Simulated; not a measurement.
# Dy4In2Ge4, PBE: a self-consistent calculation at fixed positions

Program: an electronic-structure code (development build), plane waves with its own PAW datasets. The cell matches entry 4000652 of the Crystallography Open Database, at 1.024 times its volume per atom.

## Input

Lengths are in Å, energies in eV and positions fractional. Keys for the starting density, mixing and convergence are left out.

```yaml
crystal:
  lattice:
    - [7.354482, 0.0, 0.0]
    - [0.0, 7.354482, 0.0]
    - [0.0, 0.0, 4.202763]
  atoms:
    - { symbol: Dy, position: [0.17813, 0.67813, 0.5] }
    - { symbol: Dy, position: [0.32187, 0.17813, 0.5] }
    - { symbol: Dy, position: [0.82187, 0.32187, 0.5] }
    - { symbol: Dy, position: [0.67813, 0.82187, 0.5] }
    - { symbol: In, position: [0.0, 0.0, 0.0] }
    - { symbol: In, position: [0.5, 0.5, 0.0] }
    - { symbol: Ge, position: [0.37847, 0.87847, 0.0] }
    - { symbol: Ge, position: [0.12153, 0.37847, 0.0] }
    - { symbol: Ge, position: [0.62153, 0.12153, 0.0] }
    - { symbol: Ge, position: [0.87847, 0.62153, 0.0] }
kpoints:
  mp_grid: { grid: [3, 3, 4], shift: [0.5, 0.5, 0.0] }
magnetization:
  spin_polarized: false
scf:
  occupations: { method: fermi_dirac }
  lower_state_search: "off"
hamiltonian:
  pseudopotentials: { kind: paw }
  xc: pbe
basis:
  ecutwfc: 420
```

## Result

- Free energy: -70789.8411 eV per cell, -7078.9841 eV per atom (its zero depends on the PAW datasets)
- Energy extrapolated to zero smearing: -70788.3069 eV per cell
- Valence electrons: 162
- k-points at the start of the run: 9
- Spin: not polarised

Electrons near each atom are the smooth valence density's integral over a sphere (radii in Å: Dy 1.40, In 1.40, Ge 1.40). The spheres may overlap, only waves up to 11 Å⁻¹ are summed, and the values aren't ionic charges.

| Atom | Electrons |
|---|---|
| Dy 1 | 17.92 |
| Dy 2 | 17.92 |
| Dy 3 | 17.92 |
| Dy 4 | 17.92 |
| In 5 | 11.41 |
| In 6 | 11.41 |
| Ge 7 | 13.09 |
| Ge 8 | 13.09 |
| Ge 9 | 13.09 |
| Ge 10 | 13.09 |

Long-wave Fourier components of the smooth valence density, as its integral over the cell times exp(-iG·r), in electrons:

| h k l | d, Å | Re | Im |
|---|---|---|---|
| 1 1 0 | 5.200 | -17.0 | 0.00 |
| 1 -1 0 | 5.200 | -17.0 | 0.00 |
| 0 0 1 | 4.203 | 3.00 | 0.00 |
| 0 2 0 | 3.677 | -16.0 | 0.00 |
| 2 0 0 | 3.677 | -16.0 | 0.00 |
| 1 2 0 | 3.289 | -9.70 | 0.00 |
| 1 -2 0 | 3.289 | 9.70 | 0.00 |
| 2 1 0 | 3.289 | 9.70 | 0.00 |
| 2 -1 0 | 3.289 | -9.70 | 0.00 |
| 1 1 1 | 3.269 | 5.26 | 0.00 |
| 1 1 -1 | 3.269 | 5.26 | 0.00 |
| 1 -1 1 | 3.269 | 5.26 | 0.00 |
| 1 -1 -1 | 3.269 | 5.26 | 0.00 |
| 0 2 1 | 2.768 | 45.0 | 0.00 |

This state isn't known to be the ground state.
